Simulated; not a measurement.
# Ca2Cu4O8, PBE: a self-consistent calculation at fixed positions

Program: an electronic-structure code (development build), plane waves with its own PAW datasets. The cell is a known structure type with other elements put in, then strained and with its atoms displaced. It was generated, and needn't be a real material.

## Input

Lengths are in Å, energies in eV and positions fractional. Keys for the starting density, mixing and convergence are left out.

```yaml
crystal:
  lattice:
    - [0.047599, 5.815505, 0.051806]
    - [5.941512, 0.047599, -0.094947]
    - [3.074194, 2.888099, -4.866838]
  atoms:
    - { symbol: Ca, position: [0.380439, 0.129861, 0.741345] }
    - { symbol: Ca, position: [0.622859, 0.878526, 0.25111] }
    - { symbol: Cu, position: [0.505201, 0.504817, 0.996288] }
    - { symbol: Cu, position: [0.008228, 0.48692, 0.500855] }
    - { symbol: Cu, position: [0.00624, 0.502643, 0.001328] }
    - { symbol: Cu, position: [0.004566, 0.99751, 0.500969] }
    - { symbol: O, position: [0.36651, 0.483131, 0.353455] }
    - { symbol: O, position: [0.978316, 0.288767, 0.847987] }
    - { symbol: O, position: [0.78217, 0.167523, 0.354762] }
    - { symbol: O, position: [0.672385, 0.863951, 0.850691] }
    - { symbol: O, position: [0.637959, 0.51689, 0.639998] }
    - { symbol: O, position: [0.011553, 0.725273, 0.150679] }
    - { symbol: O, position: [0.225953, 0.831143, 0.65301] }
    - { symbol: O, position: [0.327632, 0.127609, 0.147275] }
kpoints:
  mp_grid: { grid: [4, 4, 4], shift: [0.0, 0.5, 0.5] }
magnetization:
  spin_polarized: true
scf:
  occupations: { method: fermi_dirac }
hamiltonian:
  pseudopotentials: { kind: paw }
  xc: pbe
basis:
  ecutwfc: 420
```

## Result

- Free energy: -34670.9214 eV per cell, -2476.4944 eV per atom (its zero depends on the PAW datasets)
- Energy extrapolated to zero smearing: -34670.8891 eV per cell
- Valence electrons: 144
- k-points at the start of the run: 32
- Spin: collinear, with every site's spin moment under 0.01 μB

Electrons near each atom are the smooth valence density's integral over a sphere (radii in Å: Ca 1.40, Cu 1.40, O 0.95). The spheres may overlap, only waves up to 11 Å⁻¹ are summed, and the values aren't ionic charges.

| Atom | Electrons |
|---|---|
| Ca 1 | 8.55 |
| Ca 2 | 8.55 |
| Cu 3 | 18.79 |
| Cu 4 | 19.18 |
| Cu 5 | 18.91 |
| Cu 6 | 19.05 |
| O 7 | 5.58 |
| O 8 | 5.57 |
| O 9 | 5.56 |
| O 10 | 5.57 |
| O 11 | 5.54 |
| O 12 | 5.55 |
| O 13 | 5.58 |
| O 14 | 5.55 |

Long-wave Fourier components of the smooth valence density, as its integral over the cell times exp(-iG·r), in electrons:

| h k l | d, Å | Re | Im |
|---|---|---|---|
| 0 1 1 | 5.138 | -22.8 | 1.62 |
| 1 0 0 | 5.026 | 23.0 | -0.96 |
| 0 1 0 | 4.991 | -23.0 | -0.31 |
| 1 0 1 | 4.945 | -22.5 | 0.78 |
| 0 0 1 | 4.843 | -0.85 | 0.52 |
| 1 1 1 | 4.189 | -0.28 | 0.94 |
| 1 -1 0 | 4.120 | -0.14 | 1.56 |
| 1 -1 -1 | 3.195 | -7.30 | -0.98 |
| 1 1 2 | 3.184 | 7.20 | 0.44 |
| 1 1 0 | 3.153 | -7.61 | -0.81 |
| 1 -1 1 | 3.084 | 7.33 | -1.15 |
| 0 2 1 | 2.969 | -10.9 | -3.93 |
| 2 0 1 | 2.907 | 10.1 | 0.24 |
| 0 1 2 | 2.876 | -26.8 | -1.67 |

This state isn't known to be the ground state.
